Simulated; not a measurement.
# TbSn6Mn6, a composed functional +U: a self-consistent calculation at fixed positions

Program: an electronic-structure code (development build), plane waves with its own PAW datasets. The cell is a slab in vacuum. It was generated, and needn't be a real material.

## Input

Lengths are in Å, energies in eV and positions fractional. Keys for the starting density, mixing and convergence are left out.

```yaml
crystal:
  lattice:
    - [5.528164, 0.0, 0.0]
    - [2.822767, 4.872189, 0.0]
    - [0.0, 0.0, 23.83198469]
  atoms:
    - { symbol: Tb, position: [0.973685, 0.016652, 0.36334855] }
    - { symbol: Sn, position: [0.335244, 0.349207, 0.5478707] }
    - { symbol: Sn, position: [0.657404, 0.698139, 0.54933284] }
    - { symbol: Sn, position: [0.370442, 0.312616, 0.35666354] }
    - { symbol: Sn, position: [0.660975, 0.666362, 0.36107059] }
    - { symbol: Sn, position: [0.991553, 0.015222, 0.6096004] }
    - { symbol: Sn, position: [0.972116, 0.028014, 0.48738647] }
    - { symbol: Mn, position: [0.483815, 0.536929, 0.6416186] }
    - { symbol: Mn, position: [0.476103, 0.034756, 0.64014245] }
    - { symbol: Mn, position: [0.981653, 0.529865, 0.64333646] }
    - { symbol: Mn, position: [0.980127, 0.52081, 0.45595563] }
    - { symbol: Mn, position: [0.473103, 0.01788, 0.45508822] }
    - { symbol: Mn, position: [0.496356, 0.508032, 0.45283311] }
kpoints:
  mp_grid: { grid: [4, 4, 1], shift: [0.0, 0.0, 0.0] }
magnetization:
  spin_polarized: false
scf:
  occupations: { method: fermi_dirac, width: 0.128 }
hamiltonian:
  pseudopotentials: { kind: paw }
  xc: { exchange: pbe, correlation: pbe }
  hubbard:
    projectors: all-electron-ortho-atomic
    sites:
      - { species: Mn, l: d, u_eff: 2.92 }
      - { species: Tb, l: f, u_eff: 3.52 }
efield:
  axis: 3
  dipole_correction: true
basis:
  ecutwfc: 420
```

## Result

- Free energy: -69449.3526 eV per cell, -5342.2579 eV per atom (its zero depends on the PAW datasets)
- Energy extrapolated to zero smearing: -69448.9799 eV per cell
- Valence electrons: 193
- k-points at the start of the run: 10
- Spin: not polarised

Electrons near each atom are the smooth valence density's integral over a sphere (radii in Å: Tb 1.40, Sn 1.40, Mn 1.40). The spheres may overlap, only waves up to 11 Å⁻¹ are summed, and the values aren't ionic charges.

| Atom | Electrons |
|---|---|
| Tb 1 | 16.84 |
| Sn 2 | 12.36 |
| Sn 3 | 12.37 |
| Sn 4 | 12.32 |
| Sn 5 | 12.35 |
| Sn 6 | 12.27 |
| Sn 7 | 12.35 |
| Mn 8 | 14.24 |
| Mn 9 | 14.28 |
| Mn 10 | 14.20 |
| Mn 11 | 14.41 |
| Mn 12 | 14.44 |
| Mn 13 | 14.45 |

Eigenvalues of the Hubbard occupation matrices (for one spin):

- Tb 1 4f: 0.02 0.02 0.25 1.00 1.00 1.00 1.00
- Mn 8 3d: 0.18 0.30 0.73 0.81 0.93
- Mn 9 3d: 0.20 0.37 0.67 0.81 0.93
- Mn 10 3d: 0.14 0.23 0.80 0.83 0.94
- Mn 11 3d: 0.27 0.33 0.72 0.81 0.86
- Mn 12 3d: 0.27 0.38 0.66 0.83 0.86
- Mn 13 3d: 0.27 0.39 0.67 0.82 0.85

Long-wave Fourier components of the smooth valence density, as its integral over the cell times exp(-iG·r), in electrons:

| h k l | d, Å | Re | Im |
|---|---|---|---|
| 0 0 1 | 23.832 | -152 | 2.51 |
| 0 0 2 | 11.916 | 57.5 | -1.29 |
| 0 0 3 | 7.944 | 25.3 | -5.51 |
| 0 0 4 | 5.958 | -49.2 | 16.2 |
| 0 1 0 | 4.872 | -8.21 | -0.34 |
| 1 1 0 | 4.833 | -9.43 | 1.31 |
| 1 0 0 | 4.783 | -13.8 | 3.49 |
| 0 1 1 | 4.774 | 2.83 | -6.54 |
| 0 1 -1 | 4.774 | 10.1 | 6.90 |
| 0 0 5 | 4.766 | 16.2 | -25.9 |
| 1 1 1 | 4.737 | 8.52 | -8.34 |
| 1 1 -1 | 4.737 | 7.17 | 6.95 |
| 1 0 1 | 4.690 | 14.5 | -6.72 |
| 1 0 -1 | 4.690 | 7.22 | 1.16 |

This state isn't known to be the ground state.
